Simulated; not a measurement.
# MnSe, HSE06: a self-consistent calculation at fixed positions

Program: an electronic-structure code (development build), plane waves with its own PAW datasets. The cell is strained, with displaced atoms. It was generated, and needn't be a real material.

## Input

Lengths are in Å, energies in eV and positions fractional. Keys for the starting density, mixing and convergence are left out.

```yaml
crystal:
  lattice:
    - [-0.047162, 2.655715, 2.698884]
    - [2.671773, -0.037503, 2.689225]
    - [2.638177, 2.612461, -0.003908]
  atoms:
    - { symbol: Mn, position: [0.049197, 0.975479, 0.949151] }
    - { symbol: Se, position: [0.514761, 0.51129, 0.416072] }
kpoints:
  mp_grid: { grid: [4, 4, 4], shift: [0, 0, 0] }
magnetization:
  spin_polarized: false
scf:
  occupations: { method: cold, width: 0.0952 }
hamiltonian:
  pseudopotentials: { kind: paw }
  xc: hse06
basis:
  ecutwfc: 420
```

## Result

The hybrid ran on the mesh above. Its free energy and density were then corrected to a 6×6×6 mesh, by adding the change that a PBE run showed between the two meshes.

- Free energy: -9366.0775 eV per cell, -4683.0388 eV per atom (its zero depends on the PAW datasets)
- Valence electrons: 31
- k-points at the start of the run: 36
- Spin: not polarised

Electrons near each atom are the smooth valence density's integral over a sphere (radii in Å: Mn 1.40, Se 1.40). The spheres may overlap, only waves up to 11 Å⁻¹ are summed, and the values aren't ionic charges.

| Atom | Electrons |
|---|---|
| Mn 1 | 14.10 |
| Se 2 | 15.14 |

Long-wave Fourier components of the smooth valence density, as its integral over the cell times exp(-iG·r), in electrons:

| h k l | d, Å | Re | Im |
|---|---|---|---|
| 1 0 0 | 3.128 | -1.04 | -2.24 |
| 0 1 0 | 3.113 | -0.67 | 2.47 |
| 0 0 1 | 3.061 | 0.44 | -2.30 |
| 1 1 1 | 3.055 | 0.04 | -2.24 |
| 1 1 0 | 2.696 | 19.4 | -3.12 |
| 0 1 1 | 2.678 | 17.5 | 8.80 |
| 1 0 1 | 2.652 | 18.5 | 4.24 |
| 1 -1 0 | 1.913 | 13.9 | -3.40 |
| 1 0 -1 | 1.905 | 11.8 | -8.52 |
| 1 2 1 | 1.895 | 13.8 | 4.36 |
| 2 1 1 | 1.893 | 14.0 | 0.94 |
| 0 1 -1 | 1.889 | 13.1 | -5.29 |
| 1 1 2 | 1.856 | 10.7 | 8.85 |
| 1 -1 -1 | 1.630 | -1.03 | -1.05 |

This state isn't known to be the ground state.
